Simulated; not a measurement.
# Al4, revPBE0: a self-consistent calculation at fixed positions

Program: an electronic-structure code (development build), plane waves with its own PAW datasets. The system is an isolated atom, molecule or cluster in a periodic box.

## Input

Lengths are in Å, energies in eV and positions fractional. Keys for the starting density, mixing and convergence are left out.

```yaml
crystal:
  lattice:
    - [15.690451, 0.0, 0.0]
    - [0.0, 15.690451, 0.0]
    - [0.0, 0.0, 15.690451]
  atoms:
    - { symbol: Al, position: [0.5, 0.5, 0.5] }
    - { symbol: Al, position: [0.416348389, 0.367660169, 0.465696366] }
    - { symbol: Al, position: [0.650831477, 0.5, 0.540970737] }
    - { symbol: Al, position: [0.416348389, 0.632339831, 0.465696366] }
kpoints:
  mp_grid: { grid: [1, 1, 1], shift: [0, 0, 0] }
magnetization:
  spin_polarized: false
scf:
  occupations: { method: fermi_dirac }
hamiltonian:
  pseudopotentials: { kind: paw }
  xc: revpbe0
basis:
  ecutwfc: 420
```

## Result

- Free energy: -2149.1897 eV per cell, -537.2974 eV per atom (its zero depends on the PAW datasets)
- Valence electrons: 12
- k-points at the start of the run: 1
- Spin: not polarised

Electrons near each atom are the smooth valence density's integral over a sphere (radii in Å: Al 1.40). The spheres may overlap, only waves up to 11 Å⁻¹ are summed, and the values aren't ionic charges.

| Atom | Electrons |
|---|---|
| Al 1 | 2.07 |
| Al 2 | 1.61 |
| Al 3 | 1.70 |
| Al 4 | 1.61 |

Long-wave Fourier components of the smooth valence density, as its integral over the cell times exp(-iG·r), in electrons:

| h k l | d, Å | Re | Im |
|---|---|---|---|
| 0 0 1 | 15.691 | -11.0 | -0.42 |
| 0 1 0 | 15.691 | -9.51 | 0.00 |
| 1 0 0 | 15.691 | -9.33 | -0.44 |
| 0 1 1 | 11.095 | 8.70 | 0.04 |
| 0 1 -1 | 11.095 | 8.70 | -0.04 |
| 1 0 1 | 11.095 | 7.52 | 1.03 |
| 1 0 -1 | 11.095 | 9.59 | -0.15 |
| 1 1 0 | 11.095 | 7.32 | -0.43 |
| 1 -1 0 | 11.095 | 7.32 | -0.43 |
| 1 1 1 | 9.059 | -5.90 | 0.10 |
| 1 1 -1 | 9.059 | -7.54 | 0.62 |
| 1 -1 1 | 9.059 | -5.90 | 0.10 |
| 1 -1 -1 | 9.059 | -7.54 | 0.62 |
| 0 0 2 | 7.845 | 8.40 | 0.69 |

This state isn't known to be the ground state.
